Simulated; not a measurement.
# Ag2Cd4Ga2S8, r2SCAN: a self-consistent calculation at fixed positions

Program: an electronic-structure code (development build), plane waves with its own PAW datasets. The cell is strained, with displaced atoms. It was generated, and needn't be a real material.

## Input

Lengths are in Å, energies in eV and positions fractional. Keys for the starting density, mixing and convergence are left out.

```yaml
crystal:
  lattice:
    - [8.466643, 0.134638, -0.058316]
    - [0.114787, 6.691113, -0.174553]
    - [-0.047296, -0.166051, 6.767134]
  atoms:
    - { symbol: Ag, position: [0.000381, 0.373862, 0.485649] }
    - { symbol: Ag, position: [0.49561, 0.66855, 0.972366] }
    - { symbol: Cd, position: [0.23582, 0.810534, 0.514704] }
    - { symbol: Cd, position: [0.245497, 0.190939, 0.012075] }
    - { symbol: Cd, position: [0.726414, 0.820308, 0.505994] }
    - { symbol: Cd, position: [0.728699, 0.196923, 0.062764] }
    - { symbol: Ga, position: [0.497858, 0.325144, 0.521826] }
    - { symbol: Ga, position: [0.009451, 0.683935, 0.023415] }
    - { symbol: S, position: [0.255544, 0.168968, 0.398038] }
    - { symbol: S, position: [0.250781, 0.836651, 0.90554] }
    - { symbol: S, position: [0.752258, 0.196675, 0.393882] }
    - { symbol: S, position: [0.7443, 0.84348, 0.892581] }
    - { symbol: S, position: [0.981275, 0.675222, 0.341522] }
    - { symbol: S, position: [0.501549, 0.338803, 0.843823] }
    - { symbol: S, position: [0.514032, 0.64564, 0.385486] }
    - { symbol: S, position: [0.001451, 0.34075, 0.890014] }
kpoints:
  mp_grid: { grid: [2, 3, 3], shift: [0.5, 0.0, 0.0] }
magnetization:
  spin_polarized: false
scf:
  occupations: { method: fermi_dirac }
  lower_state_search: "off"
hamiltonian:
  pseudopotentials: { kind: paw }
  xc: r2scan
basis:
  ecutwfc: 500
```

## Result

- Free energy: -63116.6903 eV per cell, -3944.7931 eV per atom (its zero depends on the PAW datasets)
- Energy extrapolated to zero smearing: -63116.6903 eV per cell
- Valence electrons: 192
- k-points at the start of the run: 9
- Spin: not polarised

Electrons near each atom are the smooth valence density's integral over a sphere (radii in Å: Ag 1.40, Cd 1.40, Ga 1.40, S 1.32). The spheres may overlap, only waves up to 11 Å⁻¹ are summed, and the values aren't ionic charges.

| Atom | Electrons |
|---|---|
| Ag 1 | 18.16 |
| Ag 2 | 18.21 |
| Cd 3 | 18.60 |
| Cd 4 | 18.75 |
| Cd 5 | 18.78 |
| Cd 6 | 18.81 |
| Ga 7 | 12.10 |
| Ga 8 | 12.00 |
| S 9 | 5.32 |
| S 10 | 5.41 |
| S 11 | 5.48 |
| S 12 | 5.30 |
| S 13 | 5.56 |
| S 14 | 5.52 |
| S 15 | 5.41 |
| S 16 | 5.32 |

Long-wave Fourier components of the smooth valence density, as the integral over the cell of the density times exp(-iG·r), in electrons:

| h k l | d, Å | Re | Im |
|---|---|---|---|
| 1 0 0 | 8.463 | -3.44 | -0.55 |
| 0 0 1 | 6.760 | -1.23 | -4.93 |
| 0 1 0 | 6.682 | -4.97 | 1.53 |
| 1 1 0 | 5.329 | -2.44 | -4.96 |
| 1 0 -1 | 5.314 | -15.8 | 5.36 |
| 1 0 1 | 5.250 | -2.44 | -11.3 |
| 1 -1 0 | 5.163 | -4.49 | 4.48 |
| 0 1 -1 | 4.877 | 10.8 | -12.1 |
| 0 1 1 | 4.637 | -5.33 | -15.0 |
| 1 1 -1 | 4.287 | 4.47 | -1.25 |
| 2 0 0 | 4.231 | -11.4 | -12.6 |
| 1 -1 1 | 4.166 | 6.09 | 7.35 |
| 1 1 1 | 4.091 | 11.1 | -0.53 |
| 1 -1 -1 | 4.043 | 9.06 | -8.13 |

This state isn't known to be the ground state.
